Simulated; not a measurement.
# Pt3BPr, PBE: a self-consistent calculation at fixed positions

Program: an electronic-structure code (development build), plane waves with its own PAW datasets. The cell is disordered. It was generated, and needn't be a real material.

## Input

Lengths are in Å, energies in eV and positions fractional. Keys for the starting density, mixing and convergence are left out.

```yaml
crystal:
  lattice:
    - [4.478602, -0.645802, 0.448651]
    - [0.216459, 5.066348, 0.363482]
    - [-0.201282, -0.334877, 4.009331]
  atoms:
    - { symbol: Pt, position: [0.385657, 0.33453, 0.442675] }
    - { symbol: Pt, position: [0.198835, 0.569147, 0.952884] }
    - { symbol: B, position: [0.877197, 0.420771, 0.367334] }
    - { symbol: Pr, position: [0.677952, 0.0104, 0.937142] }
    - { symbol: Pt, position: [0.147215, 0.862612, 0.456262] }
kpoints:
  mp_grid: { grid: [4, 4, 5], shift: [0.0, 0.0, 0.5] }
magnetization:
  spin_polarized: false
scf:
  occupations: { method: fermi_dirac }
  lower_state_search: "off"
hamiltonian:
  pseudopotentials: { kind: paw }
  xc: pbe
basis:
  ecutwfc: 420
```

## Result

- Free energy: -44660.1620 eV per cell, -8932.0324 eV per atom (its zero depends on the PAW datasets)
- Energy extrapolated to zero smearing: -44659.9262 eV per cell
- Valence electrons: 70
- k-points at the start of the run: 42
- Spin: not polarised

Electrons near each atom are the smooth valence density's integral over a sphere (radii in Å: Pt 1.40, B 1.15, Pr 1.40). The spheres may overlap, only waves up to 11 Å⁻¹ are summed, and the values aren't ionic charges.

| Atom | Electrons |
|---|---|
| Pt 1 | 17.23 |
| Pt 2 | 17.28 |
| B 3 | 2.54 |
| Pr 4 | 10.41 |
| Pt 5 | 17.18 |

Long-wave Fourier components of the smooth valence density, as its integral over the cell times exp(-iG·r), in electrons:

| h k l | d, Å | Re | Im |
|---|---|---|---|
| 0 1 0 | 5.062 | -4.05 | 3.04 |
| 1 0 0 | 4.519 | 0.07 | -25.1 |
| 0 0 1 | 4.021 | -6.69 | -2.86 |
| 1 -1 0 | 3.537 | -4.41 | -1.65 |
| 1 1 0 | 3.227 | 8.03 | 26.4 |
| 0 1 -1 | 3.161 | -2.42 | 5.30 |
| 0 1 1 | 3.136 | -8.15 | 5.72 |
| 1 0 1 | 3.097 | -1.42 | 9.89 |
| 1 0 -1 | 2.919 | 4.76 | 8.26 |
| 1 -1 1 | 2.728 | -22.2 | 18.3 |
| 1 -1 -1 | 2.589 | -6.70 | 26.1 |
| 1 1 1 | 2.564 | -9.44 | 3.09 |
| 0 2 0 | 2.531 | 4.67 | 10.1 |
| 1 1 -1 | 2.472 | -5.53 | 6.74 |

This state isn't known to be the ground state.
